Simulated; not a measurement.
# Hg4Zn2Si2S8, PBEsol: a self-consistent calculation at fixed positions

Program: an electronic-structure code (development build), plane waves with its own PAW datasets. The cell is a known structure type with other elements put in, then strained and with its atoms displaced. It was generated, and needn't be a real material.

## Input

Lengths are in Å, energies in eV and positions fractional. Keys for the starting density, mixing and convergence are left out.

```yaml
crystal:
  lattice:
    - [8.047591, 0.004892, -0.005151]
    - [0.004209, 6.966119, 0.019183]
    - [-0.004252, 0.018402, 6.630723]
  atoms:
    - { symbol: Hg, position: [0.23894, 0.172511, 0.329976] }
    - { symbol: Hg, position: [0.247431, 0.816889, 0.826097] }
    - { symbol: Hg, position: [0.751255, 0.187142, 0.345309] }
    - { symbol: Hg, position: [0.754397, 0.824772, 0.846691] }
    - { symbol: Zn, position: [0.003374, 0.349528, 0.834362] }
    - { symbol: Zn, position: [0.498534, 0.640127, 0.345041] }
    - { symbol: Si, position: [0.002833, 0.6768, 0.354422] }
    - { symbol: Si, position: [0.492882, 0.324933, 0.84708] }
    - { symbol: S, position: [0.999081, 0.36219, 0.467223] }
    - { symbol: S, position: [0.503987, 0.641784, 0.951932] }
    - { symbol: S, position: [0.009195, 0.689117, 0.983822] }
    - { symbol: S, position: [0.492149, 0.332244, 0.492472] }
    - { symbol: S, position: [0.259356, 0.175029, 0.964687] }
    - { symbol: S, position: [0.236205, 0.82512, 0.454925] }
    - { symbol: S, position: [0.733629, 0.181629, 0.956899] }
    - { symbol: S, position: [0.750079, 0.831341, 0.464315] }
kpoints:
  mp_grid: { grid: [3, 3, 3], shift: [0.0, 0.0, 0.5] }
magnetization:
  spin_polarized: false
scf:
  occupations: { method: cold, width: 0.0608 }
  lower_state_search: "off"
hamiltonian:
  pseudopotentials: { kind: paw }
  xc: pbesol
basis:
  ecutwfc: 420
```

## Result

- Free energy: -69557.4064 eV per cell, -4347.3379 eV per atom (its zero depends on the PAW datasets)
- Energy extrapolated to zero smearing: -69557.4058 eV per cell
- Valence electrons: 160
- k-points at the start of the run: 14
- Spin: not polarised

Electrons near each atom are the smooth valence density's integral over a sphere (radii in Å: Hg 1.40, Zn 1.40, Si 1.40, S 1.32). The spheres may overlap, only waves up to 11 Å⁻¹ are summed, and the values aren't ionic charges.

| Atom | Electrons |
|---|---|
| Hg 1 | 18.68 |
| Hg 2 | 18.72 |
| Hg 3 | 18.64 |
| Hg 4 | 18.68 |
| Zn 5 | 11.04 |
| Zn 6 | 11.08 |
| Si 7 | 3.29 |
| Si 8 | 3.36 |
| S 9 | 5.40 |
| S 10 | 5.35 |
| S 11 | 5.42 |
| S 12 | 5.37 |
| S 13 | 5.36 |
| S 14 | 5.40 |
| S 15 | 5.31 |
| S 16 | 5.29 |

Long-wave Fourier components of the smooth valence density, as its integral over the cell times exp(-iG·r), in electrons:

| h k l | d, Å | Re | Im |
|---|---|---|---|
| 1 0 0 | 8.048 | 1.86 | -0.87 |
| 0 1 0 | 6.966 | 13.1 | -0.26 |
| 0 0 1 | 6.631 | -1.13 | 1.25 |
| 1 1 0 | 5.270 | 2.79 | -10.5 |
| 1 -1 0 | 5.264 | 0.80 | 9.99 |
| 1 0 -1 | 5.121 | 7.07 | -10.9 |
| 1 0 1 | 5.114 | 7.09 | 11.3 |
| 0 1 1 | 4.816 | -30.8 | 18.8 |
| 0 1 -1 | 4.790 | 32.9 | 19.0 |
| 1 -1 -1 | 4.133 | -0.80 | 8.34 |
| 1 1 1 | 4.132 | -9.63 | -4.54 |
| 1 1 -1 | 4.119 | -4.56 | 9.21 |
| 1 -1 1 | 4.113 | -2.61 | -9.61 |
| 2 0 0 | 4.024 | -37.4 | -2.84 |

This state isn't known to be the ground state.
